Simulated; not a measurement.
# SnTiCo, PBE: a self-consistent calculation at fixed positions

Program: an electronic-structure code (development build), plane waves with its own PAW datasets. The cell is a known structure type with other elements put in, then strained and with its atoms displaced. It was generated, and needn't be a real material.

## Input

Lengths are in Å, energies in eV and positions fractional. Keys for the starting density, mixing and convergence are left out.

```yaml
crystal:
  lattice:
    - [-0.038689, 2.937521, 2.823089]
    - [2.981196, -0.06965, 2.85405]
    - [3.044305, 3.031591, -0.132759]
  atoms:
    - { symbol: Sn, position: [0.512955, 0.493739, 0.498546] }
    - { symbol: Ti, position: [0.984088, 0.010422, 0.992628] }
    - { symbol: Co, position: [0.258763, 0.247464, 0.24188] }
kpoints:
  mp_grid: { grid: [5, 5, 5], shift: [0.5, 0.5, 0.0] }
magnetization:
  spin_polarized: false
scf:
  occupations: { method: fermi_dirac }
  lower_state_search: "off"
hamiltonian:
  pseudopotentials: { kind: paw }
  xc: pbe
basis:
  ecutwfc: 420
```

## Result

- Free energy: -13650.9849 eV per cell, -4550.3283 eV per atom (its zero depends on the PAW datasets)
- Energy extrapolated to zero smearing: -13650.9126 eV per cell
- Valence electrons: 43
- k-points at the start of the run: 63
- Spin: not polarised

Electrons near each atom are the smooth valence density's integral over a sphere (radii in Å: Sn 1.40, Ti 1.40, Co 1.39). The spheres may overlap, only waves up to 11 Å⁻¹ are summed, and the values aren't ionic charges.

| Atom | Electrons |
|---|---|
| Sn 1 | 12.56 |
| Ti 2 | 10.89 |
| Co 3 | 17.03 |

Long-wave Fourier components of the smooth valence density, as its integral over the cell times exp(-iG·r), in electrons:

| h k l | d, Å | Re | Im |
|---|---|---|---|
| 0 0 1 | 3.558 | -0.43 | -13.4 |
| 0 1 0 | 3.459 | -0.88 | -14.4 |
| 1 0 0 | 3.410 | -1.83 | -11.9 |
| 1 1 1 | 3.349 | -1.22 | 14.3 |
| 0 1 1 | 3.031 | 2.86 | -0.61 |
| 1 0 1 | 3.016 | 2.70 | 0.52 |
| 1 1 0 | 2.900 | 2.52 | 0.40 |
| 0 1 -1 | 2.151 | 21.1 | -0.77 |
| 1 1 2 | 2.145 | 21.0 | 1.17 |
| 1 0 -1 | 2.132 | 20.8 | -1.30 |
| 1 -1 0 | 2.131 | 20.8 | -0.54 |
| 1 2 1 | 2.061 | 20.2 | 0.39 |
| 2 1 1 | 2.035 | 19.8 | -0.14 |
| 1 0 2 | 1.851 | -0.78 | 9.92 |

This state isn't known to be the ground state.
